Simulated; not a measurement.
# Cu4S2O10, PBE +U: a self-consistent calculation at fixed positions

Program: an electronic-structure code (development build), plane waves with its own PAW datasets. The cell is strained, with displaced atoms. It was generated, and needn't be a real material.

## Input

Lengths are in Å, energies in eV and positions fractional. Keys for the starting density, mixing and convergence are left out.

```yaml
crystal:
  lattice:
    - [4.724713, 3.116277, 0.004423]
    - [4.770059, -3.183519, 0.004818]
    - [-0.590243, -3.145199, -6.453038]
  atoms:
    - { symbol: Cu, position: [0.49127, 0.000269, 0.00999], spin: 1.0 }
    - { symbol: Cu, position: [0.007893, 0.537664, 0.982858], spin: 1.0 }
    - { symbol: Cu, position: [0.846139, 0.086567, 0.788758], spin: 1.0 }
    - { symbol: Cu, position: [0.168473, 0.900326, 0.231247], spin: 1.0 }
    - { symbol: S, position: [0.289058, 0.606996, 0.687747] }
    - { symbol: S, position: [0.739422, 0.366198, 0.312816] }
    - { symbol: O, position: [0.477674, 0.729627, 0.776053] }
    - { symbol: O, position: [0.517394, 0.301475, 0.226942] }
    - { symbol: O, position: [0.787893, 0.318496, 0.515145] }
    - { symbol: O, position: [0.1666, 0.71046, 0.450732] }
    - { symbol: O, position: [0.150962, 0.123795, 0.980157] }
    - { symbol: O, position: [0.876355, 0.863001, 0.02744] }
    - { symbol: O, position: [0.438865, 0.282962, 0.751859] }
    - { symbol: O, position: [0.981903, 0.30381, 0.259349] }
    - { symbol: O, position: [0.572432, 0.690832, 0.257279] }
    - { symbol: O, position: [0.078926, 0.652957, 0.754217] }
kpoints:
  mp_grid: { grid: [4, 4, 3], shift: [0.0, 0.0, 0.5] }
magnetization:
  spin_polarized: true
scf:
  occupations: { method: methfessel_paxton, width: 0.1594 }
hamiltonian:
  pseudopotentials: { kind: paw }
  xc: pbe
  hubbard: { projectors: atomic, sites: [{ species: Cu, l: d, u_eff: 1.47 }] }
basis:
  ecutwfc: 420
```

## Result

- Free energy: -33964.4081 eV per cell, -2122.7755 eV per atom (its zero depends on the PAW datasets)
- Energy extrapolated to zero smearing: -33964.4105 eV per cell
- Valence electrons: 148
- k-points at the start of the run: 26
- Spin: collinear
- Total spin moment of the cell: about 2.0 μB

Electrons near each atom are the smooth valence density's integral over a sphere (radii in Å: Cu 1.40, S 1.32, O 0.95). The spheres may overlap, only waves up to 11 Å⁻¹ are summed, and the values aren't ionic charges. The spin moments are the program's own, from other spheres that don't overlap.

| Atom | Electrons | Spin moment, μB |
|---|---|---|
| Cu 1 | 19.26 | -0.30 |
| Cu 2 | 18.78 | 0.48 |
| Cu 3 | 18.90 | 0.51 |
| Cu 4 | 19.25 | 0.56 |
| S 5 | 9.68 | 0.00 |
| S 6 | 10.53 | 0.00 |
| O 7 | 5.80 | 0.00 |
| O 8 | 5.97 | 0.00 |
| O 9 | 6.15 | 0.01 |
| O 10 | 5.94 | 0.03 |
| O 11 | 5.74 | 0.19 |
| O 12 | 5.71 | 0.27 |
| O 13 | 5.78 | 0.01 |
| O 14 | 5.92 | 0.04 |
| O 15 | 5.79 | -0.01 |
| O 16 | 6.15 | 0.03 |

Long-wave Fourier components of the smooth valence density, as its integral over the cell times exp(-iG·r), in electrons:

| h k l | d, Å | Re | Im |
|---|---|---|---|
| 0 0 1 | 6.453 | 39.3 | -1.11 |
| 0 1 0 | 4.978 | 16.1 | 4.56 |
| 1 0 -1 | 4.920 | 17.6 | -3.49 |
| 0 1 1 | 4.795 | 24.8 | 1.44 |
| 1 0 0 | 4.744 | 16.9 | -4.23 |
| 1 1 0 | 4.725 | 11.1 | 3.82 |
| 1 1 -1 | 3.999 | -10.9 | 7.20 |
| 1 1 1 | 3.650 | -58.6 | 2.37 |
| 0 1 -1 | 3.425 | 8.94 | 5.08 |
| 1 0 -2 | 3.406 | 10.5 | -6.28 |
| 0 1 2 | 3.250 | -4.52 | -0.21 |
| 1 0 1 | 3.234 | -8.67 | 0.07 |
| 0 0 2 | 3.226 | -12.0 | 7.77 |
| 1 -1 -1 | 3.150 | 18.0 | -0.65 |

This state isn't known to be the ground state.
